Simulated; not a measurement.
# Er8In4, PBE +U: a self-consistent calculation at fixed positions

Program: an electronic-structure code (development build), plane waves with its own PAW datasets. The cell matches entry 1524048 of the Crystallography Open Database, at 0.978 times its volume per atom.

## Input

Lengths are in Å, energies in eV and positions fractional. Keys for the starting density, mixing and convergence are left out.

```yaml
crystal:
  lattice:
    - [5.25618016, 0.0, 6.53175929]
    - [-2.62809008, 4.55198107, 0.0]
    - [5.25618016, 0.0, -6.53175929]
  atoms:
    - { symbol: Er, position: [0.0, 0.0, 0.0] }
    - { symbol: Er, position: [0.5, 0.0, 0.5] }
    - { symbol: Er, position: [0.25, 0.0, 0.75] }
    - { symbol: Er, position: [0.75, 0.0, 0.25] }
    - { symbol: Er, position: [0.04165, 0.6667, 0.29165] }
    - { symbol: Er, position: [0.54165, 0.6667, 0.79165] }
    - { symbol: Er, position: [0.4583, 0.3333, 0.2083] }
    - { symbol: Er, position: [0.9583, 0.3333, 0.7083] }
    - { symbol: In, position: [0.29165, 0.6667, 0.04165] }
    - { symbol: In, position: [0.79165, 0.6667, 0.54165] }
    - { symbol: In, position: [0.2083, 0.3333, 0.4583] }
    - { symbol: In, position: [0.7083, 0.3333, 0.9583] }
kpoints:
  mp_grid: { grid: [3, 4, 3], shift: [0.5, 0.0, 0.5] }
magnetization:
  spin_polarized: true
scf:
  occupations: { method: fermi_dirac }
hamiltonian:
  pseudopotentials: { kind: paw }
  xc: pbe
  hubbard:
    projectors: all-electron-ortho-atomic
    sites: [{ species: Er, l: f, u_eff: 7.34 }]
basis:
  ecutwfc: 420
```

## Result

- Free energy: -119087.3282 eV per cell, -9923.9440 eV per atom (its zero depends on the PAW datasets)
- Energy extrapolated to zero smearing: -119087.1423 eV per cell
- Valence electrons: 228
- k-points at the start of the run: 19 (the crystal's symmetry wasn't imposed)
- Spin: collinear

Electrons near each atom are the smooth valence density's integral over a sphere (radii in Å: Er 1.40, In 1.40). The spheres may overlap, only waves up to 11 Å⁻¹ are summed, and the values aren't ionic charges. The spin moments are the program's own, from other spheres that don't overlap.

| Atom | Electrons | Spin moment, μB |
|---|---|---|
| Er 1 | 19.83 | 3.24 |
| Er 2 | 19.83 | 3.24 |
| Er 3 | 19.83 | 3.24 |
| Er 4 | 19.83 | 3.24 |
| Er 5 | 19.85 | 3.14 |
| Er 6 | 19.85 | 3.14 |
| Er 7 | 19.85 | 3.14 |
| Er 8 | 19.85 | 3.14 |
| In 9 | 11.62 | -0.02 |
| In 10 | 11.62 | -0.02 |
| In 11 | 11.62 | -0.02 |
| In 12 | 11.62 | -0.02 |

Long-wave Fourier components of the smooth valence density, as its integral over the cell times exp(-iG·r), in electrons:

| h k l | d, Å | Re | Im |
|---|---|---|---|
| 1 0 1 | 4.552 | 15.3 | -0.02 |
| 1 -1 1 | 4.552 | 15.3 | -0.02 |
| 0 1 0 | 4.552 | 15.4 | 0.00 |
| 0 0 2 | 3.735 | -25.1 | -0.01 |
| 0 1 -2 | 3.735 | 25.1 | -0.01 |
| 2 0 0 | 3.735 | 25.1 | 0.01 |
| 2 -1 0 | 3.735 | -25.1 | -0.01 |
| 1 1 -1 | 3.735 | -25.1 | 0.00 |
| 1 -1 -1 | 3.735 | 25.1 | 0.00 |
| 2 0 -2 | 3.266 | -32.8 | 0.00 |
| 1 0 -3 | 2.654 | 91.9 | -0.01 |
| 1 1 -3 | 2.654 | 91.9 | -0.01 |
| 3 0 -1 | 2.654 | 91.9 | 0.01 |
| 3 -1 -1 | 2.654 | 91.9 | 0.01 |

This state isn't known to be the ground state. An open f shell has many self-consistent states, and a run often ends in a higher one.
